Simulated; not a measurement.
# Hf2Co2, r2SCAN +U with spin-orbit coupling: a self-consistent calculation at fixed positions

Program: an electronic-structure code (development build), plane waves with its own PAW datasets. The cell matches entry 1525530 of the Crystallography Open Database, at 1.036 times its volume per atom.

## Input

Lengths are in Å, energies in eV and positions fractional. Keys for the starting density, mixing and convergence are left out.

```yaml
crystal:
  lattice:
    - [3.201668, 0.0, 3.201668]
    - [0.0, 3.201668, 0.0]
    - [3.201668, 0.0, -3.201668]
  atoms:
    - { symbol: Hf, position: [0.0, 0.5, 0.5] }
    - { symbol: Hf, position: [0.5, 0.5, 0.0] }
    - { symbol: Co, position: [0.0, 0.0, 0.0], spin: 3, spin_axis: [-0.2277, 0.06479, -0.97157] }
    - { symbol: Co, position: [0.5, 0.0, 0.5], spin: 3, spin_axis: [-0.2277, 0.06479, -0.97157] }
kpoints:
  mp_grid: { grid: [4, 6, 4], shift: [0.5, 0.5, 0.5] }
magnetization:
  noncollinear: true
  spin_orbit: true
scf:
  occupations: { method: fermi_dirac }
hamiltonian:
  pseudopotentials: { kind: paw_fr }
  xc: r2scan
  hubbard:
    projectors: all-electron-ortho-atomic
    sites: [{ species: Co, l: d, u_eff: 5.86 }]
basis:
  ecutwfc: 500
```

## Result

- Free energy: -41672.3593 eV per cell, -10418.0898 eV per atom (its zero depends on the PAW datasets)
- Energy extrapolated to zero smearing: -41672.3320 eV per cell
- Valence electrons: 86
- k-points at the start of the run: 48
- Spin: spinor wavefunctions
- Total spin moment of the cell: about (-0.5, 0.1, -2.0) μB

Electrons near each atom are the smooth valence density's integral over a sphere (radii in Å: Hf 1.40, Co 1.39). The spheres may overlap, only waves up to 11 Å⁻¹ are summed, and the values aren't ionic charges. The spin moments are the program's own, under a smooth weight round each atom that overlaps its neighbours', so an atom can show some of a neighbour's spin and they needn't add up to the total.

| Atom | Electrons | Spin moment (x, y, z), μB |
|---|---|---|
| Hf 1 | 24.02 | 0.08, -0.02, 0.35 |
| Hf 2 | 24.02 | 0.08, -0.02, 0.35 |
| Co 3 | 16.73 | -0.39, 0.11, -1.67 |
| Co 4 | 16.73 | -0.39, 0.11, -1.67 |

Eigenvalues of the Hubbard occupation matrices (spin and orbital together):

- Co 3 3d: 0.07 0.07 0.91 0.91 0.92 0.95 0.95 0.95 0.97 0.97
- Co 4 3d: 0.07 0.07 0.91 0.91 0.92 0.95 0.95 0.95 0.97 0.97

Long-wave Fourier components of the smooth valence density, as its integral over the cell times exp(-iG·r), in electrons:

| h k l | d, Å | Re | Im |
|---|---|---|---|
| 0 1 0 | 3.202 | -10.1 | 0.00 |
| 1 0 1 | 3.202 | -10.1 | 0.00 |
| 1 0 -1 | 3.202 | -10.1 | 0.00 |
| 0 0 2 | 2.264 | 48.8 | 0.00 |
| 1 1 1 | 2.264 | 48.8 | 0.00 |
| 1 1 -1 | 2.264 | 48.8 | 0.00 |
| 1 -1 1 | 2.264 | 48.8 | 0.00 |
| 1 -1 -1 | 2.264 | 48.8 | 0.00 |
| 2 0 0 | 2.264 | 48.8 | 0.00 |
| 0 1 2 | 1.849 | -4.30 | 0.00 |
| 0 1 -2 | 1.849 | -4.30 | 0.00 |
| 2 1 0 | 1.849 | -4.30 | 0.00 |
| 2 -1 0 | 1.849 | -4.30 | 0.00 |
| 0 2 0 | 1.601 | 33.0 | 0.00 |

This state isn't known to be the ground state.
